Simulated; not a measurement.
# PdMn3N, PBE: a self-consistent calculation at fixed positions

Program: an electronic-structure code (development build), plane waves with its own PAW datasets. The cell is strained, with displaced atoms. It was generated, and needn't be a real material.

## Input

Lengths are in Å, energies in eV and positions fractional. Keys for the starting density, mixing and convergence are left out.

```yaml
crystal:
  lattice:
    - [3.979881, 0.047407, 0.034786]
    - [0.047407, 4.080701, -0.007659]
    - [0.034786, -0.007659, 4.093978]
  atoms:
    - { symbol: Pd, position: [0.980112, 0.955942, 0.977542] }
    - { symbol: Mn, position: [0.983698, 0.514908, 0.49451] }
    - { symbol: Mn, position: [0.529129, 0.987597, 0.480691] }
    - { symbol: Mn, position: [0.48408, 0.505616, 0.015863] }
    - { symbol: "N", position: [0.563542, 0.488506, 0.503065] }
kpoints:
  mp_grid: { grid: [5, 5, 5], shift: [0.5, 0.5, 0.5] }
magnetization:
  spin_polarized: false
scf:
  occupations: { method: fermi_dirac }
  lower_state_search: "off"
hamiltonian:
  pseudopotentials: { kind: paw }
  xc: pbe
basis:
  ecutwfc: 420
```

## Result

- Free energy: -19051.8158 eV per cell, -3810.3632 eV per atom (its zero depends on the PAW datasets)
- Energy extrapolated to zero smearing: -19051.6612 eV per cell
- Valence electrons: 68
- k-points at the start of the run: 63
- Spin: not polarised

Electrons near each atom are the smooth valence density's integral over a sphere (radii in Å: Pd 1.40, Mn 1.40, N 1.02). The spheres may overlap, only waves up to 11 Å⁻¹ are summed, and the values aren't ionic charges.

| Atom | Electrons |
|---|---|
| Pd 1 | 17.22 |
| Mn 2 | 15.11 |
| Mn 3 | 14.56 |
| Mn 4 | 14.51 |
| N 5 | 5.12 |

Long-wave Fourier components of the smooth valence density, as its integral over the cell times exp(-iG·r), in electrons:

| h k l | d, Å | Re | Im |
|---|---|---|---|
| 0 0 1 | 4.093 | -2.06 | -1.05 |
| 0 1 0 | 4.080 | -2.46 | 6.10 |
| 1 0 0 | 3.979 | -1.55 | 5.50 |
| 0 1 -1 | 2.896 | 4.16 | 0.30 |
| 0 1 1 | 2.884 | 3.62 | 3.51 |
| 1 1 0 | 2.883 | 3.26 | 4.96 |
| 1 0 1 | 2.878 | 3.69 | -0.41 |
| 1 0 -1 | 2.829 | 3.74 | -7.09 |
| 1 -1 0 | 2.815 | 4.15 | -1.17 |
| 1 1 1 | 2.368 | 31.5 | 5.90 |
| 1 1 -1 | 2.346 | 31.9 | 2.43 |
| 1 -1 1 | 2.336 | 32.3 | 2.25 |
| 1 -1 -1 | 2.304 | 30.8 | -1.23 |
| 0 0 2 | 2.047 | 32.0 | 2.87 |

This state isn't known to be the ground state.
